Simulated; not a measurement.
# Ca2Pd10, BLYP: a self-consistent calculation at fixed positions

Program: an electronic-structure code (development build), plane waves with its own PAW datasets. The cell is strained, with displaced atoms. It was generated, and needn't be a real material.

## Input

Lengths are in Å, energies in eV and positions fractional. Keys for the starting density, mixing and convergence are left out.

```yaml
crystal:
  lattice:
    - [2.610704, 4.527582, 0.013576]
    - [-2.579133, 4.522219, 4.293835]
    - [2.612324, -4.515653, 4.307128]
  atoms:
    - { symbol: Ca, position: [0.97986, 0.013573, 0.985766] }
    - { symbol: Ca, position: [0.992551, 0.504456, 0.501092] }
    - { symbol: Pd, position: [0.493342, 0.499361, 0.982953] }
    - { symbol: Pd, position: [0.499572, 0.013747, 0.500576] }
    - { symbol: Pd, position: [0.473323, 0.260932, 0.254337] }
    - { symbol: Pd, position: [0.494217, 0.736343, 0.742404] }
    - { symbol: Pd, position: [0.00455, 0.492833, 0.004342] }
    - { symbol: Pd, position: [0.992109, 0.997654, 0.496815] }
    - { symbol: Pd, position: [0.295152, 0.676433, 0.327601] }
    - { symbol: Pd, position: [0.344374, 0.16433, 0.836447] }
    - { symbol: Pd, position: [0.68434, 0.835961, 0.161771] }
    - { symbol: Pd, position: [0.635124, 0.355836, 0.677312] }
kpoints:
  mp_grid: { grid: [4, 3, 3], shift: [0.0, 0.0, 0.0] }
magnetization:
  spin_polarized: false
scf:
  occupations: { method: fermi_dirac }
  lower_state_search: "off"
hamiltonian:
  pseudopotentials: { kind: paw }
  xc: blyp
basis:
  ecutwfc: 420
```

## Result

- Free energy: -73524.0620 eV per cell, -6127.0052 eV per atom (its zero depends on the PAW datasets)
- Energy extrapolated to zero smearing: -73523.9023 eV per cell
- Valence electrons: 200
- k-points at the start of the run: 19
- Spin: not polarised

Electrons near each atom are the smooth valence density's integral over a sphere (radii in Å: Ca 1.40, Pd 1.40). The spheres may overlap, only waves up to 11 Å⁻¹ are summed, and the values aren't ionic charges.

| Atom | Electrons |
|---|---|
| Ca 1 | 8.50 |
| Ca 2 | 8.49 |
| Pd 3 | 17.63 |
| Pd 4 | 17.52 |
| Pd 5 | 17.56 |
| Pd 6 | 17.63 |
| Pd 7 | 17.62 |
| Pd 8 | 17.54 |
| Pd 9 | 17.52 |
| Pd 10 | 17.50 |
| Pd 11 | 17.48 |
| Pd 12 | 17.68 |

Long-wave Fourier components of the smooth valence density, as its integral over the cell times exp(-iG·r), in electrons:

| h k l | d, Å | Re | Im |
|---|---|---|---|
| 0 0 1 | 6.240 | 0.82 | 2.13 |
| 0 1 0 | 6.204 | -3.12 | -0.72 |
| 1 1 -1 | 4.523 | -45.6 | -6.90 |
| 1 0 0 | 4.519 | -42.5 | -3.86 |
| 0 1 -1 | 4.506 | -43.3 | 1.62 |
| 1 1 0 | 4.477 | 0.21 | 8.92 |
| 1 0 -1 | 4.456 | 2.38 | 10.4 |
| 0 1 1 | 4.300 | -14.3 | -5.03 |
| 1 0 1 | 3.179 | -2.01 | -6.15 |
| 1 1 -2 | 3.175 | -1.27 | -5.51 |
| 1 2 -1 | 3.172 | 0.37 | -2.96 |
| 1 -1 0 | 3.162 | 4.47 | -2.95 |
| 1 1 1 | 3.127 | 13.9 | 3.64 |
| 0 0 2 | 3.120 | 10.2 | 3.08 |

This state isn't known to be the ground state.
